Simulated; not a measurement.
# Li2Pt, PBE: a self-consistent calculation at fixed positions

Program: an electronic-structure code (development build), plane waves with its own PAW datasets. The cell matches entry 1538005 of the Crystallography Open Database, at 0.999 times its volume per atom.

## Input

Lengths are in Å, energies in eV and positions fractional. Keys for the starting density, mixing and convergence are left out.

```yaml
crystal:
  lattice:
    - [4.197973, 0.0, 0.0]
    - [-2.098987, 3.635555, 0.0]
    - [0.0, 0.0, 2.653719]
  atoms:
    - { symbol: Li, position: [0.3333, 0.6667, 0.5] }
    - { symbol: Li, position: [0.6666, 0.3333, 0.5] }
    - { symbol: Pt, position: [0.0, 0.0, 0.0] }
kpoints:
  mp_grid: { grid: [5, 5, 7], shift: [0.0, 0.0, 0.5] }
magnetization:
  spin_polarized: false
scf:
  occupations: { method: fermi_dirac }
  lower_state_search: "off"
hamiltonian:
  pseudopotentials: { kind: paw }
  xc: pbe
basis:
  ecutwfc: 420
```

## Result

- Free energy: -12934.0763 eV per cell, -4311.3588 eV per atom (its zero depends on the PAW datasets)
- Energy extrapolated to zero smearing: -12934.0707 eV per cell
- Valence electrons: 24
- k-points at the start of the run: 36
- Spin: not polarised

Electrons near each atom are the smooth valence density's integral over a sphere (radii in Å: Li 1.40, Pt 1.40). The spheres may overlap, only waves up to 11 Å⁻¹ are summed, and the values aren't ionic charges.

| Atom | Electrons |
|---|---|
| Li 1 | 2.95 |
| Li 2 | 2.95 |
| Pt 3 | 17.01 |

Long-wave Fourier components of the smooth valence density, as its integral over the cell times exp(-iG·r), in electrons:

| h k l | d, Å | Re | Im |
|---|---|---|---|
| 0 1 0 | 3.636 | 10.6 | 0.00 |
| 1 -1 0 | 3.636 | 10.6 | 0.00 |
| 1 0 0 | 3.636 | 10.6 | 0.00 |
| 0 0 1 | 2.654 | 6.06 | 0.00 |
| 0 1 1 | 2.143 | 8.69 | 0.00 |
| 0 1 -1 | 2.143 | 8.69 | 0.00 |
| 1 -1 1 | 2.143 | 8.69 | 0.00 |
| 1 -1 -1 | 2.143 | 8.69 | 0.00 |
| 1 0 1 | 2.143 | 8.69 | 0.00 |
| 1 0 -1 | 2.143 | 8.69 | 0.00 |
| 1 1 0 | 2.099 | 9.89 | 0.00 |
| 1 -2 0 | 2.099 | 9.89 | 0.00 |
| 2 -1 0 | 2.099 | 9.89 | 0.00 |
| 0 2 0 | 1.818 | 3.84 | 0.00 |

This state isn't known to be the ground state.
